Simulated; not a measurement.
# Ge6Cd4Li6, r2SCAN: a self-consistent calculation at fixed positions

Program: an electronic-structure code (development build), plane waves with its own PAW datasets. The cell is a known structure type with other elements put in, at an estimated volume. It was generated, and needn't be a real material.

## Input

Lengths are in Å, energies in eV and positions fractional. Keys for the starting density, mixing and convergence are left out.

```yaml
crystal:
  lattice:
    - [6.383172, 0.0, 0.0]
    - [0.0, 6.383172, 0.0]
    - [0.0, 0.0, 6.49808]
  atoms:
    - { symbol: Ge, position: [0.25, 0.25, 0.25] }
    - { symbol: Ge, position: [0.25, 0.25, 0.75] }
    - { symbol: Ge, position: [0.75, 0.75, 0.75] }
    - { symbol: Ge, position: [0.75, 0.75, 0.25] }
    - { symbol: Cd, position: [0.0, 0.0, 0.0] }
    - { symbol: Cd, position: [0.5, 0.0, 0.5] }
    - { symbol: Cd, position: [0.5, 0.5, 0.0] }
    - { symbol: Cd, position: [0.0, 0.5, 0.5] }
    - { symbol: Li, position: [0.0, 0.0, 0.5] }
    - { symbol: Li, position: [0.5, 0.0, 0.0] }
    - { symbol: Li, position: [0.5, 0.5, 0.5] }
    - { symbol: Li, position: [0.0, 0.5, 0.0] }
    - { symbol: Ge, position: [0.25, 0.75, 0.25] }
    - { symbol: Ge, position: [0.75, 0.25, 0.75] }
    - { symbol: Li, position: [0.75, 0.25, 0.25] }
    - { symbol: Li, position: [0.25, 0.75, 0.75] }
kpoints:
  mp_grid: { grid: [3, 3, 3], shift: [0.0, 0.0, 0.5] }
magnetization:
  spin_polarized: false
scf:
  occupations: { method: fermi_dirac }
  lower_state_search: "off"
hamiltonian:
  pseudopotentials: { kind: paw }
  xc: r2scan
basis:
  ecutwfc: 500
```

## Result

- Free energy: -60121.5119 eV per cell, -3757.5945 eV per atom (its zero depends on the PAW datasets)
- Energy extrapolated to zero smearing: -60121.4426 eV per cell
- Valence electrons: 182
- k-points at the start of the run: 6
- Spin: not polarised

Electrons near each atom are the smooth valence density's integral over a sphere (radii in Å: Ge 1.40, Cd 1.40, Li 1.40). The spheres may overlap, only waves up to 11 Å⁻¹ are summed, and the values aren't ionic charges.

| Atom | Electrons |
|---|---|
| Ge 1 | 12.92 |
| Ge 2 | 12.92 |
| Ge 3 | 12.92 |
| Ge 4 | 12.92 |
| Cd 5 | 18.89 |
| Cd 6 | 18.89 |
| Cd 7 | 18.89 |
| Cd 8 | 18.89 |
| Li 9 | 2.74 |
| Li 10 | 2.74 |
| Li 11 | 2.74 |
| Li 12 | 2.74 |
| Ge 13 | 12.88 |
| Ge 14 | 12.88 |
| Li 15 | 2.70 |
| Li 16 | 2.70 |

Long-wave Fourier components of the smooth valence density, as its integral over the cell times exp(-iG·r), in electrons:

| h k l | d, Å | Re | Im |
|---|---|---|---|
| 0 1 1 | 4.554 | 18.8 | 0.00 |
| 0 1 -1 | 4.554 | -18.8 | 0.00 |
| 1 0 1 | 4.554 | -18.8 | 0.00 |
| 1 0 -1 | 4.554 | 18.8 | 0.00 |
| 1 1 0 | 4.514 | -18.9 | 0.00 |
| 1 -1 0 | 4.514 | 18.9 | 0.00 |
| 1 1 1 | 3.707 | 52.6 | 0.00 |
| 1 1 -1 | 3.707 | 52.6 | 0.00 |
| 1 -1 1 | 3.707 | 52.6 | 0.00 |
| 1 -1 -1 | 3.707 | 52.6 | 0.00 |
| 0 0 2 | 3.249 | -0.17 | 0.00 |
| 0 2 0 | 3.192 | -0.44 | 0.00 |
| 2 0 0 | 3.192 | -0.44 | 0.00 |
| 1 1 2 | 2.637 | 14.6 | 0.00 |

This state isn't known to be the ground state.
